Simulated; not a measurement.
# Rh2ZrB2, PBE: a self-consistent calculation at fixed positions

Program: an electronic-structure code (development build), plane waves with its own PAW datasets. The cell is a known structure type with other elements put in, at an estimated volume. It was generated, and needn't be a real material.

## Input

Lengths are in Å, energies in eV and positions fractional. Keys for the starting density, mixing and convergence are left out.

```yaml
crystal:
  lattice:
    - [0.0, 3.54076061, 0.0]
    - [3.54076061, 0.0, 0.0]
    - [1.7703808, 1.7703808, -5.08730015]
  atoms:
    - { symbol: Rh, position: [0.75, 0.25, 0.5], spin: 1, spin_axis: [1.0, 0.0, 0.0] }
    - { symbol: Rh, position: [0.25, 0.75, 0.5], spin: 1, spin_axis: [-0.5, 0.86602, 0.0] }
    - { symbol: Zr, position: [0.0, 0.0, 0.0] }
    - { symbol: B, position: [0.319, 0.319, 0.362] }
    - { symbol: B, position: [0.681, 0.681, 0.638] }
kpoints:
  mp_grid: { grid: [5, 5, 4], shift: [0.5, 0.5, 0.0] }
magnetization:
  noncollinear: true
  spin_orbit: false
scf:
  occupations: { method: cold, width: 0.0435 }
hamiltonian:
  pseudopotentials: { kind: paw }
  xc: pbe
basis:
  ecutwfc: 420
```

## Result

- Free energy: -17300.2625 eV per cell, -3460.0525 eV per atom (its zero depends on the PAW datasets)
- Energy extrapolated to zero smearing: -17300.2625 eV per cell
- Valence electrons: 52
- k-points at the start of the run: 33
- Spin: spinor wavefunctions
- Total spin moment of the cell: about (0.0, 0.1, 0.0) μB

Electrons near each atom are the smooth valence density's integral over a sphere (radii in Å: Rh 1.40, Zr 1.40, B 1.15). The spheres may overlap, only waves up to 11 Å⁻¹ are summed, and the values aren't ionic charges. The spin moments are the program's own, under a smooth weight round each atom that overlaps its neighbours', so an atom can show some of a neighbour's spin and they needn't add up to the total.

| Atom | Electrons | Spin moment (x, y, z), μB |
|---|---|---|
| Rh 1 | 17.72 | 0.00, 0.00, 0.00 |
| Rh 2 | 17.72 | 0.00, 0.00, 0.00 |
| Zr 3 | 9.82 | 0.02, 0.03, 0.00 |
| B 4 | 3.97 | 0.00, 0.00, 0.00 |
| B 5 | 3.97 | 0.00, 0.00, 0.00 |

Long-wave Fourier components of the smooth valence density, as its integral over the cell times exp(-iG·r), in electrons:

| h k l | d, Å | Re | Im |
|---|---|---|---|
| 0 0 1 | 5.087 | -22.5 | 0.00 |
| 0 1 0 | 3.344 | 5.20 | 0.00 |
| 0 1 1 | 3.344 | 5.20 | 0.00 |
| 1 0 0 | 3.344 | 5.20 | 0.00 |
| 1 0 1 | 3.344 | 5.20 | 0.00 |
| 0 0 2 | 2.544 | 22.6 | 0.00 |
| 1 1 1 | 2.504 | -11.4 | 0.00 |
| 1 -1 0 | 2.504 | -11.4 | 0.00 |
| 0 1 2 | 2.449 | 6.29 | 0.00 |
| 0 1 -1 | 2.449 | 6.30 | 0.00 |
| 1 0 2 | 2.449 | 6.29 | 0.00 |
| 1 0 -1 | 2.449 | 6.30 | 0.00 |
| 1 1 0 | 2.246 | 18.6 | 0.00 |
| 1 1 2 | 2.246 | 18.6 | 0.00 |

This state isn't known to be the ground state.
